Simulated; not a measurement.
# TlNb3, PBE: a self-consistent calculation at fixed positions

Program: an electronic-structure code (development build), plane waves with its own PAW datasets. The cell is a known structure type with other elements put in, then strained and with its atoms displaced. It was generated, and needn't be a real material.

## Input

Lengths are in Å, energies in eV and positions fractional. Keys for the starting density, mixing and convergence are left out.

```yaml
crystal:
  lattice:
    - [5.207681, 0.041754, 0.072383]
    - [0.041754, 5.009346, -0.034306]
    - [0.072383, -0.034306, 5.222457]
  atoms:
    - { symbol: Tl, position: [0.924139, 0.022695, 0.980964] }
    - { symbol: Nb, position: [0.495881, 0.90754, 0.532091] }
    - { symbol: Nb, position: [0.963967, 0.452821, 0.47338] }
    - { symbol: Nb, position: [0.439576, 0.498431, 0.109868] }
kpoints:
  mp_grid: { grid: [4, 4, 4], shift: [0.5, 0.5, 0.5] }
magnetization:
  spin_polarized: false
scf:
  occupations: { method: fermi_dirac }
  lower_state_search: "off"
hamiltonian:
  pseudopotentials: { kind: paw }
  xc: pbe
basis:
  ecutwfc: 420
```

## Result

- Free energy: -25093.1756 eV per cell, -6273.2939 eV per atom (its zero depends on the PAW datasets)
- Energy extrapolated to zero smearing: -25093.0443 eV per cell
- Valence electrons: 52
- k-points at the start of the run: 32
- Spin: not polarised

Electrons near each atom are the smooth valence density's integral over a sphere (radii in Å: Tl 1.40, Nb 1.40). The spheres may overlap, only waves up to 11 Å⁻¹ are summed, and the values aren't ionic charges.

| Atom | Electrons |
|---|---|
| Tl 1 | 11.16 |
| Nb 2 | 10.82 |
| Nb 3 | 10.82 |
| Nb 4 | 10.85 |

Long-wave Fourier components of the smooth valence density, as its integral over the cell times exp(-iG·r), in electrons:

| h k l | d, Å | Re | Im |
|---|---|---|---|
| 0 0 1 | 5.221 | -1.97 | -5.06 |
| 1 0 0 | 5.206 | -0.57 | 2.98 |
| 0 1 0 | 5.008 | -1.23 | 1.13 |
| 1 0 1 | 3.739 | -0.28 | 2.69 |
| 1 1 0 | 3.640 | 1.75 | -2.86 |
| 0 1 -1 | 3.639 | 4.22 | -12.1 |
| 1 0 -1 | 3.636 | 3.90 | -2.86 |
| 0 1 1 | 3.590 | 1.88 | 5.49 |
| 1 -1 0 | 3.580 | -0.50 | 12.4 |
| 1 1 1 | 2.999 | 23.6 | 7.87 |
| 1 -1 1 | 2.993 | 22.7 | -1.37 |
| 1 1 -1 | 2.972 | 20.4 | 14.2 |
| 1 -1 -1 | 2.913 | 21.1 | 4.99 |
| 0 0 2 | 2.610 | 17.2 | -4.36 |

This state isn't known to be the ground state.
